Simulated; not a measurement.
# LuO6RuBa2, PBE: a self-consistent calculation at fixed positions

Program: an electronic-structure code (development build), plane waves with its own PAW datasets. The cell is strained, with displaced atoms. It was generated, and needn't be a real material.

## Input

Lengths are in Å, energies in eV and positions fractional. Keys for the starting density, mixing and convergence are left out.

```yaml
crystal:
  lattice:
    - [-0.015026, 4.019594, 4.099537]
    - [4.089259, -0.023862, 4.108372]
    - [4.094559, 4.03373, -0.029162]
  atoms:
    - { symbol: Lu, position: [0.995788, 0.998767, 0.002354] }
    - { symbol: O, position: [0.739304, 0.257835, 0.267186] }
    - { symbol: O, position: [0.272761, 0.734518, 0.259675] }
    - { symbol: O, position: [0.248367, 0.741012, 0.735724] }
    - { symbol: O, position: [0.716432, 0.260644, 0.748027] }
    - { symbol: O, position: [0.263126, 0.263195, 0.733992] }
    - { symbol: O, position: [0.709604, 0.736331, 0.279957] }
    - { symbol: Ru, position: [0.491304, 0.507889, 0.50511] }
    - { symbol: Ba, position: [0.254961, 0.251266, 0.244694] }
    - { symbol: Ba, position: [0.748557, 0.747438, 0.758334] }
kpoints:
  mp_grid: { grid: [4, 4, 4], shift: [0.5, 0.5, 0.5] }
magnetization:
  spin_polarized: false
scf:
  occupations: { method: fermi_dirac, width: 0.0413 }
  lower_state_search: "off"
hamiltonian:
  pseudopotentials: { kind: paw }
  xc: pbe
basis:
  ecutwfc: 420
```

## Result

- Free energy: -35923.6291 eV per cell, -3592.3629 eV per atom (its zero depends on the PAW datasets)
- Energy extrapolated to zero smearing: -35923.6046 eV per cell
- Valence electrons: 97
- k-points at the start of the run: 32
- Spin: not polarised

Electrons near each atom are the smooth valence density's integral over a sphere (radii in Å: Lu 1.40, O 0.95, Ru 1.40, Ba 1.40). The spheres may overlap, only waves up to 11 Å⁻¹ are summed, and the values aren't ionic charges.

| Atom | Electrons |
|---|---|
| Lu 1 | 23.35 |
| O 2 | 5.70 |
| O 3 | 5.75 |
| O 4 | 5.74 |
| O 5 | 5.74 |
| O 6 | 5.71 |
| O 7 | 5.75 |
| Ru 8 | 16.39 |
| Ba 9 | 7.42 |
| Ba 10 | 7.41 |

Long-wave Fourier components of the smooth valence density, as its integral over the cell times exp(-iG·r), in electrons:

| h k l | d, Å | Re | Im |
|---|---|---|---|
| 0 0 1 | 4.736 | 5.89 | 0.18 |
| 0 1 0 | 4.728 | 5.88 | 0.70 |
| 1 0 0 | 4.714 | 4.12 | -0.36 |
| 1 1 1 | 4.691 | 4.33 | 0.56 |
| 1 1 0 | 4.118 | 31.6 | 0.89 |
| 0 1 1 | 4.099 | 31.3 | -1.52 |
| 1 0 1 | 4.038 | 31.4 | 1.36 |
| 1 0 -1 | 2.913 | 24.1 | 0.48 |
| 1 2 1 | 2.898 | 23.8 | -0.68 |
| 0 1 -1 | 2.897 | 23.9 | -0.31 |
| 1 -1 0 | 2.880 | 23.6 | 1.43 |
| 1 1 2 | 2.873 | 23.7 | -0.84 |
| 2 1 1 | 2.870 | 24.1 | -0.11 |
| 1 1 -1 | 2.487 | 9.99 | 0.86 |

This state isn't known to be the ground state.
